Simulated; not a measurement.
# CrO6HGa2Li2, r2SCAN: a self-consistent calculation at fixed positions

Program: an electronic-structure code (development build), plane waves with its own PAW datasets. The cell is a stack of two films. It was generated, and needn't be a real material.

## Input

Lengths are in Å, energies in eV and positions fractional. Keys for the starting density, mixing and convergence are left out.

```yaml
crystal:
  lattice:
    - [5.044832, -0.019455, -0.007565]
    - [0.433408, -2.95356, 0.029691]
    - [-0.012271, -0.084474, 8.162601]
  atoms:
    - { symbol: Cr, position: [0.261943, 0.1297, 0.152245] }
    - { symbol: O, position: [0.021444, 0.6323, 0.095226] }
    - { symbol: O, position: [0.524767, 0.629202, 0.208778] }
    - { symbol: H, position: [0.729516, 0.632456, 0.160081] }
    - { symbol: O, position: [0.003259, 0.91787, 0.596317] }
    - { symbol: O, position: [0.911799, 0.462213, 0.90508] }
    - { symbol: O, position: [0.594205, 0.621139, 0.447778] }
    - { symbol: O, position: [0.505675, 0.168227, 0.752422] }
    - { symbol: Ga, position: [0.842774, 0.994964, 0.369343] }
    - { symbol: Ga, position: [0.76013, 0.54369, 0.675533] }
    - { symbol: Li, position: [0.300981, 0.273364, 0.519444] }
    - { symbol: Li, position: [0.213378, 0.81206, 0.830436] }
kpoints:
  mp_grid: { grid: [4, 6, 3], shift: [0.0, 0.5, 0.5] }
magnetization:
  spin_polarized: false
scf:
  occupations: { method: fermi_dirac }
  lower_state_search: "off"
hamiltonian:
  pseudopotentials: { kind: paw }
  xc: r2scan
basis:
  ecutwfc: 500
```

## Result

- Free energy: -14797.4706 eV per cell, -1233.1225 eV per atom (its zero depends on the PAW datasets)
- Energy extrapolated to zero smearing: -14797.3800 eV per cell
- Valence electrons: 83
- k-points at the start of the run: 36
- Spin: not polarised

Electrons near each atom are the smooth valence density's integral over a sphere (radii in Å: Cr 1.40, O 0.95, H 0.66, Ga 1.40, Li 1.40). The spheres may overlap, only waves up to 11 Å⁻¹ are summed, and the values aren't ionic charges.

| Atom | Electrons |
|---|---|
| Cr 1 | 13.74 |
| O 2 | 5.63 |
| O 3 | 5.80 |
| H 4 | 0.78 |
| O 5 | 5.76 |
| O 6 | 5.51 |
| O 7 | 5.75 |
| O 8 | 5.65 |
| Ga 9 | 12.31 |
| Ga 10 | 12.74 |
| Li 11 | 3.10 |
| Li 12 | 3.05 |

Long-wave Fourier components of the smooth valence density, as its integral over the cell times exp(-iG·r), in electrons:

| h k l | d, Å | Re | Im |
|---|---|---|---|
| 0 0 1 | 8.161 | -6.27 | -4.95 |
| 1 0 0 | 4.989 | 5.65 | 10.8 |
| 1 0 -1 | 4.268 | 12.1 | -17.3 |
| 1 0 1 | 4.245 | -7.12 | -15.2 |
| 0 0 2 | 4.081 | -9.91 | -11.5 |
| 1 0 -2 | 3.168 | 20.7 | -2.45 |
| 1 0 2 | 3.149 | -2.97 | -0.93 |
| 0 1 0 | 2.951 | -0.44 | 2.95 |
| 0 1 1 | 2.794 | -4.11 | -14.9 |
| 0 1 -1 | 2.757 | -5.30 | 6.24 |
| 1 1 0 | 2.724 | -5.26 | -7.55 |
| 0 0 3 | 2.720 | -3.50 | -9.00 |
| 1 1 1 | 2.596 | -8.77 | -5.21 |
| 1 1 -1 | 2.572 | -12.3 | -2.19 |

This state isn't known to be the ground state.
